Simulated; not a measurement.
# Cd4P6Cl2, r2SCAN: a self-consistent calculation at fixed positions

Program: an electronic-structure code (development build), plane waves with its own PAW datasets. The cell is strained, with displaced atoms. It was generated, and needn't be a real material.

## Input

Lengths are in Å, energies in eV and positions fractional. Keys for the starting density, mixing and convergence are left out.

```yaml
crystal:
  lattice:
    - [4.043599, 4.596473, -0.151474]
    - [3.962974, -4.524956, 0.175464]
    - [1.399815, 0.282733, -7.364591]
  atoms:
    - { symbol: Cd, position: [0.158039, 0.857488, 0.998072] }
    - { symbol: Cd, position: [0.850843, 0.153143, 0.504798] }
    - { symbol: Cd, position: [0.638386, 0.360682, 0.926661] }
    - { symbol: Cd, position: [0.342629, 0.632991, 0.42586] }
    - { symbol: P, position: [0.158012, 0.076967, 0.681991] }
    - { symbol: P, position: [0.063116, 0.151821, 0.189529] }
    - { symbol: P, position: [0.039148, 0.453453, 0.965788] }
    - { symbol: P, position: [0.4396, 0.031396, 0.464965] }
    - { symbol: P, position: [0.410461, 0.307774, 0.232301] }
    - { symbol: P, position: [0.32218, 0.407263, 0.736396] }
    - { symbol: Cl, position: [0.597243, 0.903263, 0.008148] }
    - { symbol: Cl, position: [0.90839, 0.603448, 0.504204] }
kpoints:
  mp_grid: { grid: [3, 3, 3], shift: [0.0, 0.5, 0.5] }
magnetization:
  spin_polarized: false
scf:
  occupations: { method: fermi_dirac }
  lower_state_search: "off"
hamiltonian:
  pseudopotentials: { kind: paw }
  xc: r2scan
basis:
  ecutwfc: 500
```

## Result

- Free energy: -39799.6264 eV per cell, -3316.6355 eV per atom (its zero depends on the PAW datasets)
- Energy extrapolated to zero smearing: -39799.6263 eV per cell
- Valence electrons: 124
- k-points at the start of the run: 14
- Spin: not polarised

Electrons near each atom are the smooth valence density's integral over a sphere (radii in Å: Cd 1.40, P 1.39, Cl 1.28). The spheres may overlap, only waves up to 11 Å⁻¹ are summed, and the values aren't ionic charges.

| Atom | Electrons |
|---|---|
| Cd 1 | 18.83 |
| Cd 2 | 18.77 |
| Cd 3 | 18.79 |
| Cd 4 | 18.83 |
| P 5 | 4.74 |
| P 6 | 4.61 |
| P 7 | 4.58 |
| P 8 | 4.66 |
| P 9 | 4.62 |
| P 10 | 4.68 |
| Cl 11 | 6.21 |
| Cl 12 | 6.22 |

Long-wave Fourier components of the smooth valence density, as its integral over the cell times exp(-iG·r), in electrons:

| h k l | d, Å | Re | Im |
|---|---|---|---|
| 0 0 1 | 7.354 | -0.02 | 0.45 |
| 1 0 0 | 5.965 | -0.04 | -7.74 |
| 0 1 0 | 5.941 | -0.76 | -6.60 |
| 1 0 1 | 5.123 | -14.6 | -0.55 |
| 0 1 1 | 4.842 | 12.7 | 1.41 |
| 1 -1 0 | 4.551 | -15.6 | -0.59 |
| 0 1 -1 | 4.429 | -5.73 | 4.69 |
| 1 0 -1 | 4.261 | 4.67 | -3.66 |
| 1 -1 1 | 4.002 | 13.8 | -44.0 |
| 1 1 0 | 3.935 | 47.1 | 0.35 |
| 1 1 1 | 3.769 | 1.08 | -2.24 |
| 1 -1 -1 | 3.750 | -11.3 | -44.3 |
| 0 0 2 | 3.677 | 53.4 | 20.4 |
| 1 0 2 | 3.429 | 6.98 | -8.41 |

This state isn't known to be the ground state.
